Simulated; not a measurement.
# PdMn3N, LDA +U with spin-orbit coupling: a self-consistent calculation at fixed positions

Program: an electronic-structure code (development build), plane waves with its own PAW datasets. The cell matches entry 1009045 of the Crystallography Open Database, at 1.033 times its volume per atom.

## Input

Lengths are in Å, energies in eV and positions fractional. Keys for the starting density, mixing and convergence are left out.

```yaml
crystal:
  lattice:
    - [4.02199673, 0.0, 0.0]
    - [0.0, 4.02199673, 0.0]
    - [0.0, 0.0, 4.02199673]
  atoms:
    - { symbol: Pd, position: [0.0, 0.0, 0.0], spin: 1, spin_axis: [0.48411, 0.86094, -0.15626] }
    - { symbol: Mn, position: [0.0, 0.5, 0.5], spin: 4.5, spin_axis: [0.48411, 0.86094, -0.15626] }
    - { symbol: Mn, position: [0.5, 0.0, 0.5], spin: 4.5, spin_axis: [0.48411, 0.86094, -0.15626] }
    - { symbol: Mn, position: [0.5, 0.5, 0.0], spin: 4.5, spin_axis: [0.48411, 0.86094, -0.15626] }
    - { symbol: "N", position: [0.5, 0.5, 0.5] }
kpoints:
  mp_grid: { grid: [5, 5, 5], shift: [0.5, 0.5, 0.5] }
magnetization:
  noncollinear: true
  spin_orbit: true
scf:
  occupations: { method: fermi_dirac }
hamiltonian:
  pseudopotentials: { kind: paw_fr }
  xc: lda
  hubbard:
    projectors: all-electron-ortho-atomic
    sites: [{ species: Mn, l: d, u_eff: 4.58 }]
basis:
  ecutwfc: 420
```

## Result

- Free energy: -18738.9053 eV per cell, -3747.7811 eV per atom (its zero depends on the PAW datasets)
- Energy extrapolated to zero smearing: -18738.8887 eV per cell
- Valence electrons: 68
- k-points at the start of the run: 63
- Spin: spinor wavefunctions
- Total spin moment of the cell: about (0.0, 0.0, 0.0) μB

Electrons near each atom are the smooth valence density's integral over a sphere (radii in Å: Pd 1.40, Mn 1.40, N 1.02). The spheres may overlap, only waves up to 11 Å⁻¹ are summed, and the values aren't ionic charges. The spin moments are the program's own, under a smooth weight round each atom that overlaps its neighbours', so an atom can show some of a neighbour's spin and they needn't add up to the total.

| Atom | Electrons | Spin moment (x, y, z), μB |
|---|---|---|
| Pd 1 | 17.38 | 0.00, 0.00, 0.00 |
| Mn 2 | 14.56 | -3.42, 0.94, -1.36 |
| Mn 3 | 14.56 | 1.18, -3.61, -0.15 |
| Mn 4 | 14.56 | 2.24, 2.67, 1.51 |
| N 5 | 5.10 | 0.00, 0.00, 0.00 |

Eigenvalues of the Hubbard occupation matrices (spin and orbital together):

- Mn 2 3d: 0.05 0.07 0.07 0.11 0.29 0.90 0.98 0.98 0.98 0.99
- Mn 3 3d: 0.05 0.07 0.07 0.11 0.29 0.90 0.98 0.98 0.98 0.99
- Mn 4 3d: 0.05 0.07 0.07 0.11 0.29 0.90 0.98 0.98 0.98 0.99

Long-wave Fourier components of the smooth valence density, as its integral over the cell times exp(-iG·r), in electrons:

| h k l | d, Å | Re | Im |
|---|---|---|---|
| 0 0 1 | 4.022 | -1.94 | 0.00 |
| 0 1 0 | 4.022 | -1.94 | 0.00 |
| 1 0 0 | 4.022 | -1.94 | 0.00 |
| 0 1 1 | 2.844 | 4.42 | 0.00 |
| 0 1 -1 | 2.844 | 4.42 | 0.00 |
| 1 0 1 | 2.844 | 4.42 | 0.00 |
| 1 0 -1 | 2.844 | 4.42 | 0.00 |
| 1 1 0 | 2.844 | 4.42 | 0.00 |
| 1 -1 0 | 2.844 | 4.42 | 0.00 |
| 1 1 1 | 2.322 | 32.2 | 0.00 |
| 1 1 -1 | 2.322 | 32.2 | 0.00 |
| 1 -1 1 | 2.322 | 32.2 | 0.00 |
| 1 -1 -1 | 2.322 | 32.2 | 0.00 |
| 0 0 2 | 2.011 | 32.2 | 0.00 |

This state isn't known to be the ground state.
